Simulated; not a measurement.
# HoCo3B2, PBE: a self-consistent calculation at fixed positions

Program: an electronic-structure code (development build), plane waves with its own PAW datasets. The cell is strained, with displaced atoms. It was generated, and needn't be a real material.

## Input

Lengths are in Å, energies in eV and positions fractional. Keys for the starting density, mixing and convergence are left out.

```yaml
crystal:
  lattice:
    - [5.22241, 0.006839, 0.013197]
    - [-2.605282, 4.437423, -0.003319]
    - [0.00795, 0.002281, 3.09261]
  atoms:
    - { symbol: Ho, position: [0.984721, 0.986849, 0.007365] }
    - { symbol: Co, position: [0.510312, 0.998426, 0.491038] }
    - { symbol: Co, position: [0.510399, 0.502283, 0.518172] }
    - { symbol: Co, position: [0.00044, 0.488594, 0.51443] }
    - { symbol: B, position: [0.341875, 0.684962, 0.99453] }
    - { symbol: B, position: [0.66117, 0.335077, 0.004368] }
kpoints:
  mp_grid: { grid: [4, 4, 6], shift: [0.0, 0.0, 0.5] }
magnetization:
  spin_polarized: false
scf:
  occupations: { method: fermi_dirac }
  lower_state_search: "off"
hamiltonian:
  pseudopotentials: { kind: paw }
  xc: pbe
basis:
  ecutwfc: 420
```

## Result

- Free energy: -27009.3974 eV per cell, -4501.5662 eV per atom (its zero depends on the PAW datasets)
- Energy extrapolated to zero smearing: -27008.9995 eV per cell
- Valence electrons: 78
- k-points at the start of the run: 48
- Spin: not polarised

Electrons near each atom are the smooth valence density's integral over a sphere (radii in Å: Ho 1.40, Co 1.39, B 1.15). The spheres may overlap, only waves up to 11 Å⁻¹ are summed, and the values aren't ionic charges.

| Atom | Electrons |
|---|---|
| Ho 1 | 19.06 |
| Co 2 | 17.17 |
| Co 3 | 17.08 |
| Co 4 | 17.01 |
| B 5 | 2.82 |
| B 6 | 2.83 |

Long-wave Fourier components of the smooth valence density, as its integral over the cell times exp(-iG·r), in electrons:

| h k l | d, Å | Re | Im |
|---|---|---|---|
| 1 0 0 | 4.507 | -0.19 | 3.53 |
| 1 -1 0 | 4.497 | 0.02 | 1.55 |
| 0 1 0 | 4.441 | 0.15 | 0.82 |
| 0 0 1 | 3.093 | -21.5 | 1.28 |
| 2 -1 0 | 2.611 | 2.47 | 2.09 |
| 1 1 0 | 2.578 | 2.26 | 0.90 |
| 1 -2 0 | 2.573 | 2.32 | -0.83 |
| 1 0 1 | 2.556 | 22.3 | -0.48 |
| 1 -1 1 | 2.553 | 22.4 | -0.66 |
| 1 0 -1 | 2.544 | 22.1 | -0.13 |
| 1 -1 -1 | 2.544 | 22.4 | -1.38 |
| 0 1 1 | 2.540 | 22.3 | -1.99 |
| 0 1 -1 | 2.536 | 22.2 | 5.13 |
| 2 0 0 | 2.253 | 41.2 | -0.74 |

This state isn't known to be the ground state.
